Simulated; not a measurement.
# Se4Ga2Cd, PBE: a self-consistent calculation at fixed positions

Program: an electronic-structure code (development build), plane waves with its own PAW datasets. The cell is a slab in vacuum. It was generated, and needn't be a real material.

## Input

Lengths are in Å, energies in eV and positions fractional. Keys for the starting density, mixing and convergence are left out.

```yaml
crystal:
  lattice:
    - [6.615018, 0.0, 0.0]
    - [2.422232, 5.137223, 0.0]
    - [0.0, 0.0, 18.06224462]
  atoms:
    - { symbol: Se, position: [0.043106, 0.212247, 0.53361398] }
    - { symbol: Se, position: [0.423421, 0.562506, 0.47422223] }
    - { symbol: Se, position: [0.780847, 0.858434, 0.40450731] }
    - { symbol: Se, position: [0.660887, 0.876078, 0.59549269] }
    - { symbol: Ga, position: [0.68341, 0.673958, 0.50363855] }
    - { symbol: Ga, position: [0.346158, 0.315265, 0.58386325] }
    - { symbol: Cd, position: [0.110622, 0.930905, 0.44025631] }
kpoints:
  mp_grid: { grid: [3, 4, 1], shift: [0.5, 0.0, 0.0] }
magnetization:
  spin_polarized: false
scf:
  occupations: { method: fermi_dirac }
hamiltonian:
  pseudopotentials: { kind: paw }
  xc: pbe
basis:
  ecutwfc: 420
```

## Result

- Free energy: -37695.0806 eV per cell, -5385.0115 eV per atom (its zero depends on the PAW datasets)
- Energy extrapolated to zero smearing: -37695.0192 eV per cell
- Valence electrons: 110
- k-points at the start of the run: 7
- Spin: not polarised

Electrons near each atom are the smooth valence density's integral over a sphere (radii in Å: Se 1.40, Ga 1.40, Cd 1.40). The spheres may overlap, only waves up to 11 Å⁻¹ are summed, and the values aren't ionic charges.

| Atom | Electrons |
|---|---|
| Se 1 | 15.18 |
| Se 2 | 15.36 |
| Se 3 | 15.06 |
| Se 4 | 15.37 |
| Ga 5 | 12.98 |
| Ga 6 | 11.80 |
| Cd 7 | 19.13 |

Long-wave Fourier components of the smooth valence density, as its integral over the cell times exp(-iG·r), in electrons:

| h k l | d, Å | Re | Im |
|---|---|---|---|
| 0 0 1 | 18.062 | -99.4 | 0.26 |
| 0 0 2 | 9.031 | 71.5 | 0.27 |
| 0 0 3 | 6.021 | -36.8 | -1.89 |
| 1 0 0 | 5.983 | -1.36 | 5.73 |
| 1 0 1 | 5.680 | 1.89 | -12.4 |
| 1 0 -1 | 5.680 | -0.49 | 5.90 |
| 0 1 0 | 5.137 | 15.1 | 19.3 |
| 1 1 0 | 5.125 | -5.48 | -2.39 |
| 1 0 2 | 4.988 | -0.45 | 11.8 |
| 1 0 -2 | 4.988 | 2.05 | -17.1 |
| 0 1 1 | 4.941 | 0.25 | -21.0 |
| 0 1 -1 | 4.941 | -22.9 | -12.2 |
| 1 1 1 | 4.930 | 3.36 | -8.39 |
| 1 1 -1 | 4.930 | 0.74 | 19.2 |

This state isn't known to be the ground state.
